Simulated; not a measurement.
# B4Ni5Tm4, a composed functional: a self-consistent calculation at fixed positions

Program: an electronic-structure code (development build), plane waves with its own PAW datasets. The system is an isolated atom, molecule or cluster in a periodic box.

## Input

Lengths are in Å, energies in eV and positions fractional. Keys for the starting density, mixing and convergence are left out.

```yaml
crystal:
  lattice:
    - [15.82241, 0.0, 0.0]
    - [0.0, 15.82241, 0.0]
    - [0.0, 0.0, 15.82241]
  atoms:
    - { symbol: B, position: [0.4999851, 0.413984469, 0.409872618] }
    - { symbol: B, position: [0.4999851, 0.586015531, 0.409872618] }
    - { symbol: Ni, position: [0.5, 0.5, 0.5] }
    - { symbol: Ni, position: [0.574499133, 0.3709638, 0.5] }
    - { symbol: Ni, position: [0.425500867, 0.3709638, 0.5] }
    - { symbol: B, position: [0.4999851, 0.413984469, 0.590127382] }
    - { symbol: B, position: [0.4999851, 0.586015531, 0.590127382] }
    - { symbol: Tm, position: [0.351001735, 0.5, 0.409872618] }
    - { symbol: Ni, position: [0.425500867, 0.6290362, 0.5] }
    - { symbol: Tm, position: [0.351001735, 0.5, 0.590127382] }
    - { symbol: Tm, position: [0.648998265, 0.5, 0.409872618] }
    - { symbol: Ni, position: [0.574499133, 0.6290362, 0.5] }
    - { symbol: Tm, position: [0.648998265, 0.5, 0.590127382] }
kpoints:
  mp_grid: { grid: [1, 1, 1], shift: [0.0, 0.0, 0.0] }
magnetization:
  spin_polarized: false
scf:
  occupations: { method: fermi_dirac }
  lower_state_search: "off"
hamiltonian:
  pseudopotentials: { kind: paw }
  xc:
    exchange: { pbe: { weight: 1.0, kappa: 1.113, mu: 0.112 } }
    correlation: lda
total_charge: -1
basis:
  ecutwfc: 420
```

## Result

- Free energy: -81135.3619 eV per cell, -6241.1817 eV per atom (its zero depends on the PAW datasets)
- Energy extrapolated to zero smearing: -81134.4743 eV per cell
- Valence electrons: 195
- k-points at the start of the run: 1
- Spin: not polarised

Electrons near each atom are the smooth valence density's integral over a sphere (radii in Å: B 1.15, Ni 1.38, Tm 1.40). The spheres may overlap, only waves up to 11 Å⁻¹ are summed, and the values aren't ionic charges.

| Atom | Electrons |
|---|---|
| B 1 | 2.79 |
| B 2 | 2.79 |
| Ni 3 | 18.90 |
| Ni 4 | 17.91 |
| Ni 5 | 17.91 |
| B 6 | 2.79 |
| B 7 | 2.79 |
| Tm 8 | 21.00 |
| Ni 9 | 17.91 |
| Tm 10 | 21.00 |
| Tm 11 | 21.00 |
| Ni 12 | 17.91 |
| Tm 13 | 21.00 |

Long-wave Fourier components of the smooth valence density, as its integral over the cell times exp(-iG·r), in electrons:

| h k l | d, Å | Re | Im |
|---|---|---|---|
| 0 0 1 | 15.822 | -176 | 0.00 |
| 0 1 0 | 15.822 | -167 | 0.00 |
| 1 0 0 | 15.822 | -147 | 0.00 |
| 0 1 1 | 11.188 | 149 | 0.00 |
| 0 1 -1 | 11.188 | 149 | 0.00 |
| 1 0 1 | 11.188 | 135 | 0.00 |
| 1 0 -1 | 11.188 | 135 | 0.00 |
| 1 1 0 | 11.188 | 124 | 0.00 |
| 1 -1 0 | 11.188 | 124 | 0.00 |
| 1 1 1 | 9.135 | -112 | 0.00 |
| 1 1 -1 | 9.135 | -112 | 0.00 |
| 1 -1 1 | 9.135 | -112 | 0.00 |
| 1 -1 -1 | 9.135 | -112 | 0.00 |
| 0 0 2 | 7.911 | 127 | 0.00 |

This state isn't known to be the ground state.
